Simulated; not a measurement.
# Li4Ge4N2, PBE: a self-consistent calculation at fixed positions

Program: an electronic-structure code (development build), plane waves with its own PAW datasets. The cell is a known structure type with other elements put in, then strained and with its atoms displaced. It was generated, and needn't be a real material.

## Input

Lengths are in Å, energies in eV and positions fractional. Keys for the starting density, mixing and convergence are left out.

```yaml
crystal:
  lattice:
    - [6.124251, -0.067296, -0.000106]
    - [-0.039083, 3.418731, 0.059058]
    - [-2.545085, 0.151599, 7.607396]
  atoms:
    - { symbol: Li, position: [0.796259, 0.253395, 0.040774] }
    - { symbol: Li, position: [0.196903, 0.741005, 0.961065] }
    - { symbol: Li, position: [0.801315, 0.252592, 0.604274] }
    - { symbol: Li, position: [0.212396, 0.749202, 0.383994] }
    - { symbol: Ge, position: [0.340766, 0.249724, 0.700897] }
    - { symbol: Ge, position: [0.670286, 0.74896, 0.29268] }
    - { symbol: Ge, position: [0.445377, 0.249822, 0.245705] }
    - { symbol: Ge, position: [0.543519, 0.739342, 0.750904] }
    - { symbol: "N", position: [0.17477, 0.263237, 0.16704] }
    - { symbol: "N", position: [0.804573, 0.726023, 0.834788] }
kpoints:
  mp_grid: { grid: [3, 5, 3], shift: [0.5, 0.5, 0.5] }
magnetization:
  spin_polarized: false
scf:
  occupations: { method: gaussian, width: 0.145 }
  lower_state_search: "off"
hamiltonian:
  pseudopotentials: { kind: paw }
  xc: pbe
basis:
  ecutwfc: 420
```

## Result

- Free energy: -18760.8519 eV per cell, -1876.0852 eV per atom (its zero depends on the PAW datasets)
- Energy extrapolated to zero smearing: -18760.8051 eV per cell
- Valence electrons: 78
- k-points at the start of the run: 23
- Spin: not polarised

Electrons near each atom are the smooth valence density's integral over a sphere (radii in Å: Li 1.40, Ge 1.40, N 1.02). The spheres may overlap, only waves up to 11 Å⁻¹ are summed, and the values aren't ionic charges.

| Atom | Electrons |
|---|---|
| Li 1 | 2.67 |
| Li 2 | 2.61 |
| Li 3 | 2.50 |
| Li 4 | 2.63 |
| Ge 5 | 13.61 |
| Ge 6 | 13.40 |
| Ge 7 | 14.55 |
| Ge 8 | 14.92 |
| N 9 | 5.01 |
| N 10 | 5.08 |

Long-wave Fourier components of the smooth valence density, as its integral over the cell times exp(-iG·r), in electrons:

| h k l | d, Å | Re | Im |
|---|---|---|---|
| 0 0 1 | 7.604 | -1.11 | -0.36 |
| 1 0 0 | 5.808 | -29.6 | -0.18 |
| 1 0 -1 | 5.539 | 1.64 | 1.61 |
| 1 0 1 | 4.039 | 8.65 | -0.86 |
| 0 0 2 | 3.802 | -39.6 | -1.13 |
| 1 0 -2 | 3.776 | 40.7 | -0.40 |
| 0 1 0 | 3.417 | -1.83 | -0.04 |
| 0 1 1 | 3.156 | -5.86 | -0.55 |
| 0 1 -1 | 3.078 | 4.72 | 1.11 |
| 2 0 -1 | 3.054 | 10.4 | -2.69 |
| 1 -1 0 | 2.959 | 22.0 | -0.35 |
| 1 -1 -1 | 2.954 | 3.64 | 0.35 |
| 1 1 0 | 2.931 | -21.3 | -0.53 |
| 2 0 0 | 2.904 | -4.00 | 1.30 |

This state isn't known to be the ground state.
